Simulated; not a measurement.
# La2Si4Al2, a composed functional: a self-consistent calculation at fixed positions

Program: an electronic-structure code (development build), plane waves with its own PAW datasets. The cell is a known structure type with other elements put in, at an estimated volume, with no exact symmetry. It was generated, and needn't be a real material.

## Input

Lengths are in Å, energies in eV and positions fractional. Keys for the starting density, mixing and convergence are left out.

```yaml
crystal:
  lattice:
    - [2.14590866, 3.72753038, -0.01809155]
    - [-2.13720392, 3.72250456, -0.03290958]
    - [0.04039105, -0.08026016, 11.68760598]
  atoms:
    - { symbol: La, position: [0.956553, 0.04624, 0.187315] }
    - { symbol: La, position: [0.020755, 0.004133, 0.814605] }
    - { symbol: Si, position: [0.326401, 0.345232, 0.986218] }
    - { symbol: Si, position: [0.657203, 0.694551, 0.00717] }
    - { symbol: Si, position: [0.318604, 0.351863, 0.350565] }
    - { symbol: Si, position: [0.68359, 0.645582, 0.626573] }
    - { symbol: Al, position: [0.341378, 0.354383, 0.588175] }
    - { symbol: Al, position: [0.694174, 0.643402, 0.414783] }
kpoints:
  mp_grid: { grid: [5, 5, 2], shift: [0.5, 0.0, 0.0] }
magnetization:
  spin_polarized: false
scf:
  occupations: { method: gaussian, width: 0.0257 }
  lower_state_search: "off"
hamiltonian:
  pseudopotentials: { kind: paw }
  xc:
    exchange: { pbe: { weight: 1.0, kappa: 0.69, mu: 0.2289 } }
    correlation: pbe
basis:
  ecutwfc: 420
```

## Result

- Free energy: -16137.0026 eV per cell, -2017.1253 eV per atom (its zero depends on the PAW datasets)
- Energy extrapolated to zero smearing: -16137.0019 eV per cell
- Valence electrons: 44
- k-points at the start of the run: 26
- Spin: not polarised

Electrons near each atom are the smooth valence density's integral over a sphere (radii in Å: La 1.40, Si 1.40, Al 1.40). The spheres may overlap, only waves up to 11 Å⁻¹ are summed, and the values aren't ionic charges.

| Atom | Electrons |
|---|---|
| La 1 | 8.20 |
| La 2 | 8.19 |
| Si 3 | 3.35 |
| Si 4 | 3.34 |
| Si 5 | 3.37 |
| Si 6 | 3.45 |
| Al 7 | 2.07 |
| Al 8 | 2.09 |

Long-wave Fourier components of the smooth valence density, as the integral over the cell of the density times exp(-iG·r), in electrons:

| h k l | d, Å | Re | Im |
|---|---|---|---|
| 0 0 1 | 11.687 | 5.90 | -0.21 |
| 0 0 2 | 5.843 | -4.67 | 0.21 |
| 0 0 3 | 3.896 | -3.69 | 1.17 |
| 1 1 0 | 3.725 | 6.32 | -0.74 |
| 1 0 0 | 3.717 | 6.47 | 0.79 |
| 0 1 0 | 3.709 | 5.63 | -1.53 |
| 1 1 -1 | 3.563 | 1.99 | -0.16 |
| 0 1 -1 | 3.549 | 7.07 | -0.76 |
| 1 0 -1 | 3.543 | 3.21 | -0.14 |
| 1 0 1 | 3.541 | 4.38 | -0.01 |
| 1 1 1 | 3.535 | 5.73 | -0.05 |
| 0 1 1 | 3.522 | 2.30 | -0.39 |
| 1 1 -2 | 3.161 | -6.20 | 0.35 |
| 0 1 -2 | 3.150 | -7.69 | 1.26 |

This state isn't known to be the ground state.
